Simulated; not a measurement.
# KScS2, r2SCAN: a self-consistent calculation at fixed positions

Program: an electronic-structure code (development build), plane waves with its own PAW datasets. The cell matches entry 2020007 of the Crystallography Open Database, at 0.991 times its volume per atom.

## Input

Lengths are in Å, energies in eV and positions fractional. Keys for the starting density, mixing and convergence are left out.

```yaml
crystal:
  lattice:
    - [3.799098, 0.0, 0.0]
    - [-1.899549, 3.290119, 0.0]
    - [0.0, -2.193409, 7.217818]
  atoms:
    - { symbol: K, position: [0.0, 0.0, 0.0] }
    - { symbol: Sc, position: [0.5, 0.0, 0.5] }
    - { symbol: S, position: [0.23113, 0.46226, 0.69339] }
    - { symbol: S, position: [0.76887, 0.53774, 0.30661] }
kpoints:
  mp_grid: { grid: [6, 6, 3], shift: [0.0, 0.5, 0.5] }
magnetization:
  spin_polarized: false
scf:
  occupations: { method: fermi_dirac }
  lower_state_search: "off"
hamiltonian:
  pseudopotentials: { kind: paw }
  xc: r2scan
basis:
  ecutwfc: 500
```

## Result

- Free energy: -5502.8480 eV per cell, -1375.7120 eV per atom (its zero depends on the PAW datasets)
- Energy extrapolated to zero smearing: -5502.8480 eV per cell
- Valence electrons: 32
- k-points at the start of the run: 33
- Spin: not polarised

Electrons near each atom are the smooth valence density's integral over a sphere (radii in Å: K 1.40, Sc 1.40, S 1.32). The spheres may overlap, only waves up to 11 Å⁻¹ are summed, and the values aren't ionic charges.

| Atom | Electrons |
|---|---|
| K 1 | 7.88 |
| Sc 2 | 9.49 |
| S 3 | 5.44 |
| S 4 | 5.44 |

Long-wave Fourier components of the smooth valence density, as its integral over the cell times exp(-iG·r), in electrons:

| h k l | d, Å | Re | Im |
|---|---|---|---|
| 0 0 1 | 7.218 | -5.52 | 0.00 |
| 0 0 2 | 3.609 | 7.58 | 0.00 |
| 0 1 -1 | 3.253 | -0.47 | 0.00 |
| 1 0 0 | 3.253 | -0.47 | 0.00 |
| 1 -1 0 | 3.253 | -0.47 | 0.00 |
| 0 1 0 | 3.148 | 6.07 | 0.00 |
| 1 0 -1 | 3.148 | 6.07 | 0.00 |
| 1 -1 1 | 3.148 | 6.07 | 0.00 |
| 0 1 -2 | 2.812 | 14.9 | 0.00 |
| 1 0 1 | 2.812 | 14.9 | 0.00 |
| 1 -1 -1 | 2.812 | 14.9 | 0.00 |
| 0 1 1 | 2.620 | 1.15 | 0.00 |
| 1 0 -2 | 2.620 | 1.15 | 0.00 |
| 1 -1 2 | 2.620 | 1.15 | 0.00 |

This state isn't known to be the ground state.
